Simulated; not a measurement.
# Eu2TeN2, a composed functional: a self-consistent calculation at fixed positions

Program: an electronic-structure code (development build), plane waves with its own PAW datasets. The cell is a known structure type with other elements put in, then strained and with its atoms displaced. It was generated, and needn't be a real material.

## Input

Lengths are in Å, energies in eV and positions fractional. Keys for the starting density, mixing and convergence are left out.

```yaml
crystal:
  lattice:
    - [0.046463, 4.117968, 0.062569]
    - [4.203272, 0.046463, 0.036769]
    - [2.066425, 1.982765, -6.760768]
  atoms:
    - { symbol: Eu, position: [0.365818, 0.343311, 0.304525] }
    - { symbol: Eu, position: [0.644345, 0.654118, 0.687071] }
    - { symbol: Te, position: [0.99828, 0.013972, 0.991325] }
    - { symbol: "N", position: [0.251052, 0.741323, 0.493792] }
    - { symbol: "N", position: [0.745072, 0.265713, 0.500006] }
kpoints:
  mp_grid: { grid: [5, 5, 3], shift: [0.0, 0.5, 0.0] }
magnetization:
  spin_polarized: false
scf:
  occupations: { method: fermi_dirac, width: 0.0664 }
  lower_state_search: "off"
hamiltonian:
  pseudopotentials: { kind: paw }
  xc: { exchange: { b88: 0.48, rpw86: 0.52 }, correlation: pbesol }
basis:
  ecutwfc: 420
```

## Result

- Free energy: -25444.0079 eV per cell, -5088.8016 eV per atom (its zero depends on the PAW datasets)
- Energy extrapolated to zero smearing: -25443.7838 eV per cell
- Valence electrons: 60
- k-points at the start of the run: 38
- Spin: not polarised

Electrons near each atom are the smooth valence density's integral over a sphere (radii in Å: Eu 1.40, Te 1.40, N 1.02). The spheres may overlap, only waves up to 11 Å⁻¹ are summed, and the values aren't ionic charges.

| Atom | Electrons |
|---|---|
| Eu 1 | 14.69 |
| Eu 2 | 14.70 |
| Te 3 | 14.08 |
| N 4 | 4.60 |
| N 5 | 4.61 |

Long-wave Fourier components of the smooth valence density, as its integral over the cell times exp(-iG·r), in electrons:

| h k l | d, Å | Re | Im |
|---|---|---|---|
| 0 0 1 | 6.807 | -5.98 | 0.31 |
| 0 1 0 | 4.034 | -2.26 | -1.12 |
| 0 1 1 | 3.996 | -1.01 | -0.87 |
| 1 0 0 | 3.972 | -3.62 | 0.61 |
| 1 0 1 | 3.908 | 0.22 | 0.82 |
| 0 0 2 | 3.404 | 2.23 | 0.60 |
| 0 1 -1 | 3.110 | 29.3 | -1.75 |
| 1 0 -1 | 3.095 | 28.6 | -1.51 |
| 0 1 2 | 3.058 | 27.6 | 1.33 |
| 1 0 2 | 3.005 | 28.5 | 1.53 |
| 1 1 1 | 2.973 | 21.4 | -0.23 |
| 1 -1 0 | 2.909 | 20.9 | -0.08 |
| 1 1 0 | 2.758 | 10.1 | -0.61 |
| 1 1 2 | 2.692 | 6.96 | 0.23 |

This state isn't known to be the ground state.
